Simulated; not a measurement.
# Zn2Fe4S12O8Cd2, r2SCAN: a self-consistent calculation at fixed positions

Program: an electronic-structure code (development build), plane waves with its own PAW datasets. The cell is a stack of two films. It was generated, and needn't be a real material.

## Input

Lengths are in Å, energies in eV and positions fractional. Keys for the starting density, mixing and convergence are left out.

```yaml
crystal:
  lattice:
    - [6.722882, 0.00014, 0.000368]
    - [3.361319, -5.819046, 0.000307]
    - [0.000621, -0.00024, 11.321732]
  atoms:
    - { symbol: Zn, position: [0.745807, 0.173357, 0.402417] }
    - { symbol: Zn, position: [0.07052, 0.522034, 0.547102] }
    - { symbol: Fe, position: [0.258811, 0.677157, 0.179586], spin: 4.0 }
    - { symbol: Fe, position: [0.746317, 0.665003, 0.185714], spin: 4.0 }
    - { symbol: Fe, position: [0.2381, 0.179056, 0.193069], spin: 4.0 }
    - { symbol: Fe, position: [0.407869, 0.851791, 0.478936], spin: 4.0 }
    - { symbol: S, position: [0.933681, 0.356105, 0.037901] }
    - { symbol: S, position: [0.08206, 0.000101, 0.321978] }
    - { symbol: S, position: [0.917727, 0.830393, 0.030856] }
    - { symbol: S, position: [0.426572, 0.847961, 0.048042] }
    - { symbol: S, position: [0.415119, 0.346566, 0.040519] }
    - { symbol: S, position: [0.570514, 0.009645, 0.316447] }
    - { symbol: S, position: [0.084634, 0.494728, 0.329182] }
    - { symbol: S, position: [0.563486, 0.514219, 0.318638] }
    - { symbol: S, position: [0.769333, 0.685294, 0.943198] }
    - { symbol: S, position: [0.776681, 0.163445, 0.944424] }
    - { symbol: S, position: [0.588842, 0.515114, 0.751158] }
    - { symbol: S, position: [0.27064, 0.697593, 0.945607] }
    - { symbol: O, position: [0.753881, 0.663691, 0.650788] }
    - { symbol: O, position: [0.435848, 0.809471, 0.856359] }
    - { symbol: O, position: [0.938532, 0.830143, 0.855196] }
    - { symbol: O, position: [0.902635, 0.37188, 0.851843] }
    - { symbol: O, position: [0.740451, 0.207151, 0.639895] }
    - { symbol: O, position: [0.436104, 0.36254, 0.849568] }
    - { symbol: O, position: [0.31601, 0.656538, 0.644964] }
    - { symbol: O, position: [0.267201, 0.168351, 0.639316] }
    - { symbol: Cd, position: [0.917252, 0.853623, 0.700951] }
    - { symbol: Cd, position: [0.271567, 0.174614, 0.799076] }
kpoints:
  mp_grid: { grid: [3, 3, 2], shift: [0.0, 0.0, 0.0] }
magnetization:
  spin_polarized: true
scf:
  occupations: { method: fermi_dirac }
hamiltonian:
  pseudopotentials: { kind: paw }
  xc: r2scan
basis:
  ecutwfc: 500
```

## Result

- Free energy: -56518.8458 eV per cell, -2018.5302 eV per atom (its zero depends on the PAW datasets)
- Energy extrapolated to zero smearing: -56518.6374 eV per cell
- Valence electrons: 248
- k-points at the start of the run: 10
- Spin: collinear

Electrons near each atom are the smooth valence density's integral over a sphere (radii in Å: Zn 1.40, Fe 1.40, S 1.32, O 0.95, Cd 1.40). The spheres may overlap, only waves up to 11 Å⁻¹ are summed, and the values aren't ionic charges. The spin moments are the program's own, from other spheres that don't overlap.

| Atom | Electrons | Spin moment, μB |
|---|---|---|
| Zn 1 | 11.56 | 0.02 |
| Zn 2 | 10.90 | 0.01 |
| Fe 3 | 15.29 | 3.37 |
| Fe 4 | 15.30 | 3.34 |
| Fe 5 | 15.29 | 3.36 |
| Fe 6 | 14.58 | 3.74 |
| S 7 | 5.50 | 0.03 |
| S 8 | 5.46 | 0.14 |
| S 9 | 5.93 | 0.01 |
| S 10 | 5.67 | 0.06 |
| S 11 | 5.37 | 0.07 |
| S 12 | 5.43 | 0.12 |
| S 13 | 5.29 | 0.18 |
| S 14 | 5.44 | 0.19 |
| S 15 | 5.78 | 0.02 |
| S 16 | 5.35 | 0.01 |
| S 17 | 4.99 | 0.01 |
| S 18 | 5.64 | -0.01 |
| O 19 | 5.51 | 0.03 |
| O 20 | 5.65 | 0.01 |
| O 21 | 5.85 | -0.02 |
| O 22 | 5.58 | 0.05 |
| O 23 | 5.43 | 0.19 |
| O 24 | 5.57 | 0.06 |
| O 25 | 5.48 | 0.04 |
| O 26 | 5.62 | 0.27 |
| Cd 27 | 19.42 | 0.00 |
| Cd 28 | 19.21 | 0.02 |

Long-wave Fourier components of the smooth valence density, as its integral over the cell times exp(-iG·r), in electrons:

| h k l | d, Å | Re | Im |
|---|---|---|---|
| 0 0 1 | 11.322 | 9.51 | 11.4 |
| 1 0 0 | 5.822 | 3.10 | -17.4 |
| 1 1 0 | 5.821 | -17.3 | -4.41 |
| 0 1 0 | 5.819 | 3.60 | 20.2 |
| 0 0 2 | 5.661 | -33.1 | -8.62 |
| 1 0 1 | 5.177 | -4.68 | 6.33 |
| 1 1 1 | 5.177 | -20.3 | -6.61 |
| 1 0 -1 | 5.177 | 4.21 | -16.2 |
| 1 1 -1 | 5.177 | 11.7 | 0.20 |
| 0 1 1 | 5.176 | -2.99 | 7.49 |
| 0 1 -1 | 5.175 | -13.5 | -9.89 |
| 1 1 2 | 4.059 | 18.4 | 7.13 |
| 1 0 2 | 4.059 | -15.1 | -4.70 |
| 1 0 -2 | 4.058 | 0.21 | 21.8 |

This state isn't known to be the ground state.
